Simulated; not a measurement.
# Li2P2H4F4, PBE: a self-consistent calculation at fixed positions

Program: an electronic-structure code (development build), plane waves with its own PAW datasets. The cell is a known structure type with other elements put in, at an estimated volume. It was generated, and needn't be a real material.

## Input

Lengths are in Å, energies in eV and positions fractional. Keys for the starting density, mixing and convergence are left out.

```yaml
crystal:
  lattice:
    - [0.0, 5.433707, 0.0]
    - [4.786199, -2.716854, 0.0]
    - [2.097554, 0.0, -6.357674]
  atoms:
    - { symbol: Li, position: [0.2503, 0.0, 0.0] }
    - { symbol: Li, position: [0.7497, 0.0, 0.0] }
    - { symbol: P, position: [0.80832, 0.61664, 0.73192] }
    - { symbol: P, position: [0.19168, 0.38336, 0.26808] }
    - { symbol: H, position: [0.663, 0.692, 0.581] }
    - { symbol: H, position: [0.971, 0.308, 0.419] }
    - { symbol: H, position: [0.337, 0.308, 0.419] }
    - { symbol: H, position: [0.029, 0.692, 0.581] }
    - { symbol: F, position: [0.9156, 0.8312, 0.8565] }
    - { symbol: F, position: [0.0844, 0.1688, 0.1435] }
    - { symbol: F, position: [0.6438, 0.2876, 0.8444] }
    - { symbol: F, position: [0.3562, 0.7124, 0.1556] }
kpoints:
  mp_grid: { grid: [4, 4, 3], shift: [0.0, 0.0, 0.5] }
magnetization:
  spin_polarized: false
scf:
  occupations: { method: gaussian, width: 0.0977 }
  lower_state_search: "off"
hamiltonian:
  pseudopotentials: { kind: paw }
  xc: pbe
basis:
  ecutwfc: 420
```

## Result

- Free energy: -5210.9170 eV per cell, -434.2431 eV per atom (its zero depends on the PAW datasets)
- Energy extrapolated to zero smearing: -5210.9088 eV per cell
- Valence electrons: 48
- k-points at the start of the run: 17
- Spin: not polarised

Electrons near each atom are the smooth valence density's integral over a sphere (radii in Å: Li 1.40, P 1.39, H 0.66, F 0.96). The spheres may overlap, only waves up to 11 Å⁻¹ are summed, and the values aren't ionic charges.

| Atom | Electrons |
|---|---|
| Li 1 | 3.23 |
| Li 2 | 3.23 |
| P 3 | 8.29 |
| P 4 | 8.29 |
| H 5 | 0.77 |
| H 6 | 0.77 |
| H 7 | 0.77 |
| H 8 | 0.77 |
| F 9 | 6.91 |
| F 10 | 6.91 |
| F 11 | 6.90 |
| F 12 | 6.90 |

Long-wave Fourier components of the smooth valence density, as its integral over the cell times exp(-iG·r), in electrons:

| h k l | d, Å | Re | Im |
|---|---|---|---|
| 0 0 1 | 6.358 | 16.4 | 0.00 |
| 1 -1 0 | 4.664 | 6.08 | 0.00 |
| 1 0 0 | 4.664 | 6.08 | 0.00 |
| 0 1 0 | 4.545 | 1.74 | 0.00 |
| 0 1 1 | 4.408 | 3.91 | 0.00 |
| 1 0 1 | 4.087 | -16.8 | 0.00 |
| 1 -1 -1 | 4.087 | -16.8 | 0.00 |
| 1 -1 1 | 3.502 | 17.8 | 0.00 |
| 1 0 -1 | 3.502 | 17.8 | 0.00 |
| 0 1 -1 | 3.247 | 9.36 | 0.00 |
| 0 0 2 | 3.179 | -5.09 | 0.00 |
| 0 1 2 | 3.101 | 8.93 | 0.00 |
| 1 0 2 | 2.849 | -11.6 | 0.00 |
| 1 -1 -2 | 2.849 | -11.6 | 0.00 |

This state isn't known to be the ground state.
